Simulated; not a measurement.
# Sr2TiO4, r2SCAN +U: a self-consistent calculation at fixed positions

Program: an electronic-structure code (development build), plane waves with its own PAW datasets. The cell matches entry 1517788 of the Crystallography Open Database, at 0.999 times its volume per atom.

## Input

Lengths are in Å, energies in eV and positions fractional. Keys for the starting density, mixing and convergence are left out.

```yaml
crystal:
  lattice:
    - [-1.94158158, 1.94158158, 6.29864261]
    - [1.94158158, -1.94158158, 6.29864261]
    - [1.94158158, 1.94158158, -6.29864261]
  atoms:
    - { symbol: Sr, position: [0.355, 0.355, 0.0] }
    - { symbol: Sr, position: [0.645, 0.645, 0.0] }
    - { symbol: Ti, position: [0.0, 0.0, 0.0] }
    - { symbol: O, position: [0.5, 0.0, 0.5] }
    - { symbol: O, position: [0.0, 0.5, 0.5] }
    - { symbol: O, position: [0.152, 0.152, 0.0] }
    - { symbol: O, position: [0.848, 0.848, 0.0] }
kpoints:
  mp_grid: { grid: [5, 5, 7], shift: [0.5, 0.5, 0.5] }
magnetization:
  spin_polarized: true
scf:
  occupations: { method: fermi_dirac }
hamiltonian:
  pseudopotentials: { kind: paw }
  xc: r2scan
  hubbard:
    projectors: all-electron-ortho-atomic
    sites: [{ species: Ti, l: d, u_eff: 6.79 }]
basis:
  ecutwfc: 500
```

## Result

- Free energy: -11896.2097 eV per cell, -1699.4585 eV per atom (its zero depends on the PAW datasets)
- Energy extrapolated to zero smearing: -11896.2097 eV per cell
- Valence electrons: 56
- k-points at the start of the run: 54
- Spin: collinear, with every site's spin moment under 0.01 μB

Electrons near each atom are the smooth valence density's integral over a sphere (radii in Å: Sr 1.40, Ti 1.40, O 0.95). The spheres may overlap, only waves up to 11 Å⁻¹ are summed, and the values aren't ionic charges.

| Atom | Electrons |
|---|---|
| Sr 1 | 8.08 |
| Sr 2 | 8.08 |
| Ti 3 | 12.11 |
| O 4 | 5.85 |
| O 5 | 5.85 |
| O 6 | 5.74 |
| O 7 | 5.74 |

Eigenvalues of the Hubbard occupation matrices (spin up; spin down):

- Ti 3 3d: 0.13 0.15 0.15 0.28 0.31; 0.13 0.15 0.15 0.28 0.31

Long-wave Fourier components of the smooth valence density, as its integral over the cell times exp(-iG·r), in electrons:

| h k l | d, Å | Re | Im |
|---|---|---|---|
| 1 1 -1 | 6.299 | 13.9 | 0.00 |
| 0 1 0 | 3.711 | 6.96 | 0.00 |
| 0 1 -1 | 3.711 | 6.96 | 0.00 |
| 1 0 0 | 3.711 | 6.96 | 0.00 |
| 1 0 -1 | 3.711 | 6.96 | 0.00 |
| 2 2 -2 | 3.149 | 0.63 | 0.00 |
| 1 2 -2 | 2.851 | 6.19 | 0.00 |
| 1 2 -1 | 2.851 | 6.19 | 0.00 |
| 2 1 -2 | 2.851 | 6.19 | 0.00 |
| 2 1 -1 | 2.851 | 6.19 | 0.00 |
| 0 0 1 | 2.746 | 14.9 | 0.00 |
| 1 -1 0 | 2.746 | 14.9 | 0.00 |
| 0 2 -1 | 2.517 | -6.55 | 0.00 |
| 1 1 0 | 2.517 | -6.55 | 0.00 |

This state isn't known to be the ground state.
